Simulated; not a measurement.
# CoNiGa4Nd2, a composed functional: a self-consistent calculation at fixed positions

Program: an electronic-structure code (development build), plane waves with its own PAW datasets. The cell is a crystal's, with a point defect. It was generated, and needn't be a real material.

## Input

Lengths are in Å, energies in eV and positions fractional. Keys for the starting density, mixing and convergence are left out.

```yaml
crystal:
  lattice:
    - [4.152666, 0.071029, -0.001307]
    - [1.927532, -8.591772, 0.111994]
    - [0.001289, 0.053015, -4.039988]
  atoms:
    - { symbol: Co, position: [0.386106, 0.172001, 0.505389], spin: 3.0 }
    - { symbol: Ni, position: [0.581896, 0.834723, 0.529081], spin: -2.0 }
    - { symbol: Ga, position: [0.016998, 0.001736, 0.482848] }
    - { symbol: Nd, position: [0.151943, 0.712602, 0.011793], spin: 3.0 }
    - { symbol: Nd, position: [0.894338, 0.252168, 0.023402], spin: -3.0 }
    - { symbol: Ga, position: [0.276535, 0.420801, 0.502279] }
    - { symbol: Ga, position: [0.724089, 0.57668, 0.535181] }
    - { symbol: Ga, position: [0.507276, 0.993341, 0.987706] }
kpoints:
  mp_grid: { grid: [5, 2, 5], shift: [0.0, 0.0, 0.0] }
magnetization:
  spin_polarized: true
scf:
  occupations: { method: fermi_dirac, width: 0.0335 }
hamiltonian:
  pseudopotentials: { kind: paw }
  xc:
    exchange: { pbe: { weight: 1.0, kappa: 1.108, mu: 0.122 } }
    correlation: { pbe: 1.0 }
basis:
  ecutwfc: 420
```

## Result

- Free energy: -40291.6814 eV per cell, -5036.4602 eV per atom (its zero depends on the PAW datasets)
- Energy extrapolated to zero smearing: -40291.6633 eV per cell
- Valence electrons: 115
- k-points at the start of the run: 26
- Spin: collinear
- Total spin moment of the cell: about 0.5 μB

Electrons near each atom are the smooth valence density's integral over a sphere (radii in Å: Co 1.39, Ni 1.38, Ga 1.40, Nd 1.40). The spheres may overlap, only waves up to 11 Å⁻¹ are summed, and the values aren't ionic charges. The spin moments are the program's own, from other spheres that don't overlap.

| Atom | Electrons | Spin moment, μB |
|---|---|---|
| Co 1 | 16.96 | 0.50 |
| Ni 2 | 17.89 | -0.06 |
| Ga 3 | 12.26 | 0.00 |
| Nd 4 | 11.61 | 3.17 |
| Nd 5 | 11.61 | -3.09 |
| Ga 6 | 12.39 | 0.00 |
| Ga 7 | 12.31 | 0.00 |
| Ga 8 | 12.28 | 0.00 |

Long-wave Fourier components of the smooth valence density, as its integral over the cell times exp(-iG·r), in electrons:

| h k l | d, Å | Re | Im |
|---|---|---|---|
| 0 1 0 | 8.621 | 16.3 | 0.38 |
| 0 2 0 | 4.311 | -0.28 | -1.64 |
| 1 0 0 | 4.067 | -15.4 | -4.29 |
| 0 0 1 | 4.039 | -32.3 | 3.44 |
| 1 1 0 | 4.004 | -22.1 | -4.20 |
| 0 1 -1 | 3.695 | 5.23 | 0.90 |
| 0 1 1 | 3.621 | -1.88 | -0.40 |
| 1 -1 0 | 3.421 | 2.86 | 4.27 |
| 1 2 0 | 3.312 | -0.28 | -3.45 |
| 0 2 -1 | 2.987 | -8.05 | -4.25 |
| 0 2 1 | 2.910 | -8.82 | -2.47 |
| 1 0 1 | 2.875 | 11.6 | -3.43 |
| 0 3 0 | 2.874 | -5.58 | 3.88 |
| 1 0 -1 | 2.857 | 16.8 | 7.34 |

This state isn't known to be the ground state. An open f shell has many self-consistent states, and a run often ends in a higher one.
